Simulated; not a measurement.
# Cs6Se4O16H2, r2SCAN: a self-consistent calculation at fixed positions

Program: an electronic-structure code (development build), plane waves with its own PAW datasets. The cell is strained, with displaced atoms. It was generated, and needn't be a real material.

## Input

Lengths are in Å, energies in eV and positions fractional. Keys for the starting density, mixing and convergence are left out.

```yaml
crystal:
  lattice:
    - [5.497726, 9.415916, 0.074606]
    - [5.319069, -3.036998, 0.047864]
    - [3.087196, 0.028637, -7.824328]
  atoms:
    - { symbol: Cs, position: [0.002195, 0.000749, 0.991505] }
    - { symbol: Cs, position: [0.498988, 0.513953, 0.997421] }
    - { symbol: Cs, position: [0.098258, 0.291045, 0.391946] }
    - { symbol: Cs, position: [0.597384, 0.795317, 0.388921] }
    - { symbol: Cs, position: [0.402484, 0.198796, 0.587466] }
    - { symbol: Cs, position: [0.895921, 0.699155, 0.605387] }
    - { symbol: Se, position: [0.210046, 0.661423, 0.748375] }
    - { symbol: Se, position: [0.713543, 0.144664, 0.766972] }
    - { symbol: Se, position: [0.282301, 0.868315, 0.240598] }
    - { symbol: Se, position: [0.783804, 0.363016, 0.226305] }
    - { symbol: O, position: [0.345181, 0.632437, 0.298553] }
    - { symbol: O, position: [0.842293, 0.121471, 0.324004] }
    - { symbol: O, position: [0.359599, 0.665705, 0.679634] }
    - { symbol: O, position: [0.860949, 0.170471, 0.690272] }
    - { symbol: O, position: [0.160096, 0.872718, 0.68495] }
    - { symbol: O, position: [0.652486, 0.380081, 0.686414] }
    - { symbol: O, position: [0.138047, 0.855515, 0.303269] }
    - { symbol: O, position: [0.636053, 0.343451, 0.3162] }
    - { symbol: O, position: [0.195961, 0.593331, 0.967626] }
    - { symbol: O, position: [0.703041, 0.100445, 0.966998] }
    - { symbol: O, position: [0.30887, 0.91526, 0.019924] }
    - { symbol: O, position: [0.800047, 0.398967, 0.025325] }
    - { symbol: O, position: [0.143672, 0.415549, 0.734837] }
    - { symbol: O, position: [0.636803, 0.948511, 0.732166] }
    - { symbol: O, position: [0.353727, 0.086668, 0.247814] }
    - { symbol: O, position: [0.858231, 0.570718, 0.258872] }
    - { symbol: H, position: [0.259309, 0.742928, 0.999504] }
    - { symbol: H, position: [0.750106, 0.253245, 0.994211] }
kpoints:
  mp_grid: { grid: [2, 3, 3], shift: [0.0, 0.0, 0.0] }
magnetization:
  spin_polarized: false
scf:
  occupations: { method: fermi_dirac, width: 0.1091 }
  lower_state_search: "off"
hamiltonian:
  pseudopotentials: { kind: paw }
  xc: r2scan
basis:
  ecutwfc: 500
```

## Result

- Free energy: -65150.6469 eV per cell, -2326.8088 eV per atom (its zero depends on the PAW datasets)
- Energy extrapolated to zero smearing: -65150.6469 eV per cell
- Valence electrons: 216
- k-points at the start of the run: 10
- Spin: not polarised

Electrons near each atom are the smooth valence density's integral over a sphere (radii in Å: Cs 1.40, Se 1.40, O 0.95, H 0.66). The spheres may overlap, only waves up to 11 Å⁻¹ are summed, and the values aren't ionic charges.

| Atom | Electrons |
|---|---|
| Cs 1 | 6.70 |
| Cs 2 | 6.70 |
| Cs 3 | 6.70 |
| Cs 4 | 6.70 |
| Cs 5 | 6.69 |
| Cs 6 | 6.69 |
| Se 7 | 19.20 |
| Se 8 | 19.12 |
| Se 9 | 18.97 |
| Se 10 | 18.54 |
| O 11 | 5.91 |
| O 12 | 5.81 |
| O 13 | 5.84 |
| O 14 | 5.86 |
| O 15 | 6.35 |
| O 16 | 5.89 |
| O 17 | 5.93 |
| O 18 | 5.81 |
| O 19 | 5.79 |
| O 20 | 6.00 |
| O 21 | 5.78 |
| O 22 | 5.97 |
| O 23 | 5.70 |
| O 24 | 5.86 |
| O 25 | 5.89 |
| O 26 | 5.80 |
| H 27 | 0.73 |
| H 28 | 0.90 |

Long-wave Fourier components of the smooth valence density, as its integral over the cell times exp(-iG·r), in electrons:

| h k l | d, Å | Re | Im |
|---|---|---|---|
| 1 0 0 | 10.709 | -0.32 | -0.17 |
| 0 0 1 | 7.855 | 0.92 | 0.16 |
| 1 0 1 | 6.991 | -0.58 | 2.62 |
| 1 0 -1 | 5.833 | 0.91 | 0.99 |
| 0 1 0 | 5.817 | 2.30 | -1.23 |
| 0 1 1 | 5.586 | -0.53 | -0.58 |
| 2 0 0 | 5.354 | -64.8 | -1.10 |
| 1 -1 0 | 5.221 | -63.3 | -3.74 |
| 1 1 1 | 5.136 | -35.2 | 0.94 |
| 1 1 0 | 5.008 | 57.1 | -3.58 |
| 2 0 1 | 4.871 | 20.6 | 1.31 |
| 1 -1 -1 | 4.787 | 20.5 | 3.65 |
| 0 1 -1 | 4.101 | 0.56 | -1.93 |
| 2 0 -1 | 4.082 | -42.9 | 1.04 |

This state isn't known to be the ground state.
